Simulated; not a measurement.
# Yb2FeMoO6, a composed functional: a self-consistent calculation at fixed positions

Program: an electronic-structure code (development build), plane waves with its own PAW datasets. The cell is a known structure type with other elements put in, then strained and with its atoms displaced. It was generated, and needn't be a real material.

## Input

Lengths are in Å, energies in eV and positions fractional. Keys for the starting density, mixing and convergence are left out.

```yaml
crystal:
  lattice:
    - [0.000493, 4.045018, 3.869902]
    - [3.771261, 0.03348, 3.836915]
    - [3.788552, 4.029322, 0.016188]
  atoms:
    - { symbol: Yb, position: [0.237904, 0.243077, 0.26828] }
    - { symbol: Yb, position: [0.793712, 0.699538, 0.769488] }
    - { symbol: Fe, position: [0.537563, 0.461898, 0.460132] }
    - { symbol: Mo, position: [0.990577, 0.997557, 0.988741] }
    - { symbol: O, position: [0.759269, 0.271781, 0.217472] }
    - { symbol: O, position: [0.252304, 0.735212, 0.231365] }
    - { symbol: O, position: [0.226554, 0.705881, 0.783642] }
    - { symbol: O, position: [0.767443, 0.255488, 0.752959] }
    - { symbol: O, position: [0.234344, 0.216176, 0.764361] }
    - { symbol: O, position: [0.702594, 0.745084, 0.261823] }
kpoints:
  mp_grid: { grid: [4, 4, 4], shift: [0.0, 0.0, 0.5] }
magnetization:
  spin_polarized: false
scf:
  occupations: { method: gaussian, width: 0.0595 }
  lower_state_search: "off"
hamiltonian:
  pseudopotentials: { kind: paw }
  xc: { exchange: slater, correlation: lyp }
basis:
  ecutwfc: 420
```

## Result

- Free energy: -39418.6341 eV per cell, -3941.8634 eV per atom (its zero depends on the PAW datasets)
- Energy extrapolated to zero smearing: -39418.6281 eV per cell
- Valence electrons: 114
- k-points at the start of the run: 32
- Spin: not polarised

Electrons near each atom are the smooth valence density's integral over a sphere (radii in Å: Yb 1.40, Fe 1.40, Mo 1.40, O 0.95). The spheres may overlap, only waves up to 11 Å⁻¹ are summed, and the values aren't ionic charges.

| Atom | Electrons |
|---|---|
| Yb 1 | 21.97 |
| Yb 2 | 22.03 |
| Fe 3 | 17.26 |
| Mo 4 | 14.13 |
| O 5 | 5.86 |
| O 6 | 5.62 |
| O 7 | 5.67 |
| O 8 | 5.71 |
| O 9 | 5.75 |
| O 10 | 5.69 |

Long-wave Fourier components of the smooth valence density, as its integral over the cell times exp(-iG·r), in electrons:

| h k l | d, Å | Re | Im |
|---|---|---|---|
| 1 0 0 | 4.496 | 4.58 | 2.82 |
| 1 1 1 | 4.496 | -3.90 | -1.93 |
| 0 0 1 | 4.473 | 0.34 | -2.61 |
| 0 1 0 | 4.446 | -10.0 | -3.94 |
| 1 0 1 | 4.020 | -3.81 | 11.3 |
| 1 1 0 | 3.845 | -5.03 | -4.67 |
| 0 1 1 | 3.780 | -6.30 | 4.99 |
| 2 1 1 | 2.796 | 40.5 | -4.51 |
| 0 1 -1 | 2.761 | 38.3 | 7.67 |
| 1 1 2 | 2.760 | 38.9 | 1.71 |
| 1 -1 0 | 2.747 | 36.4 | -11.2 |
| 1 0 -1 | 2.701 | 39.0 | -8.08 |
| 1 2 1 | 2.689 | 38.8 | 6.50 |
| 2 1 2 | 2.410 | -0.86 | -2.94 |

This state isn't known to be the ground state.
